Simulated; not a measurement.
# F6HfAg, PBE0: a self-consistent calculation at fixed positions

Program: an electronic-structure code (development build), plane waves with its own PAW datasets. The cell is a known structure type with other elements put in, at an estimated volume. It was generated, and needn't be a real material.

## Input

Lengths are in Å, energies in eV and positions fractional. Keys for the starting density, mixing and convergence are left out.

```yaml
crystal:
  lattice:
    - [5.267579, 0.0, 0.0]
    - [-2.511533, 4.631448, 0.0]
    - [-0.128402, -3.059514, 4.917867]
  atoms:
    - { symbol: F, position: [0.5802, 0.4397, 0.7236] }
    - { symbol: F, position: [0.4198, 0.5603, 0.2764] }
    - { symbol: Hf, position: [0.5, 0.0, 0.5] }
    - { symbol: F, position: [0.2685, 0.8775, 0.7277] }
    - { symbol: F, position: [0.7315, 0.1225, 0.2723] }
    - { symbol: F, position: [0.8632, 0.1258, 0.7329] }
    - { symbol: F, position: [0.1368, 0.8742, 0.2671] }
    - { symbol: Ag, position: [0.0, 0.0, 0.0] }
kpoints:
  mp_grid: { grid: [3, 3, 2], shift: [0, 0, 0] }
magnetization:
  spin_polarized: false
scf:
  occupations: { method: fermi_dirac }
hamiltonian:
  pseudopotentials: { kind: paw }
  xc: pbe0
basis:
  ecutwfc: 420
```

## Result

The hybrid ran on the mesh above. Its free energy and density were then corrected to a 4×5×4 mesh, by adding the change that a PBE run showed between the two meshes.

- Free energy: -28166.1078 eV per cell, -3520.7635 eV per atom (its zero depends on the PAW datasets)
- Valence electrons: 87
- k-points at the start of the run: 10
- Spin: not polarised

Electrons near each atom are the smooth valence density's integral over a sphere (radii in Å: F 0.96, Hf 1.40, Ag 1.40). The spheres may overlap, only waves up to 11 Å⁻¹ are summed, and the values aren't ionic charges.

| Atom | Electrons |
|---|---|
| F 1 | 6.83 |
| F 2 | 6.83 |
| Hf 3 | 25.17 |
| F 4 | 6.79 |
| F 5 | 6.79 |
| F 6 | 6.78 |
| F 7 | 6.78 |
| Ag 8 | 17.72 |

Long-wave Fourier components of the smooth valence density, as the integral over the cell of the density times exp(-iG·r), in electrons:

| h k l | d, Å | Re | Im |
|---|---|---|---|
| 0 0 1 | 4.918 | -11.1 | 0.00 |
| 0 1 -1 | 4.412 | -10.7 | 0.00 |
| 1 0 0 | 4.411 | -9.94 | 0.00 |
| 1 -1 0 | 4.341 | -8.21 | 0.00 |
| 0 1 0 | 3.933 | 40.3 | 0.00 |
| 1 0 -1 | 3.932 | 38.5 | 0.00 |
| 1 -1 1 | 3.839 | 39.1 | 0.00 |
| 0 1 -2 | 2.877 | 24.6 | 0.00 |
| 1 0 1 | 2.877 | 27.3 | 0.00 |
| 1 -1 -1 | 2.875 | 24.7 | 0.00 |
| 1 1 -1 | 2.695 | 15.3 | 0.00 |
| 1 -2 1 | 2.633 | 13.0 | 0.00 |
| 2 -1 0 | 2.633 | 11.7 | 0.00 |
| 0 1 1 | 2.495 | -0.86 | 0.00 |

This state isn't known to be the ground state.
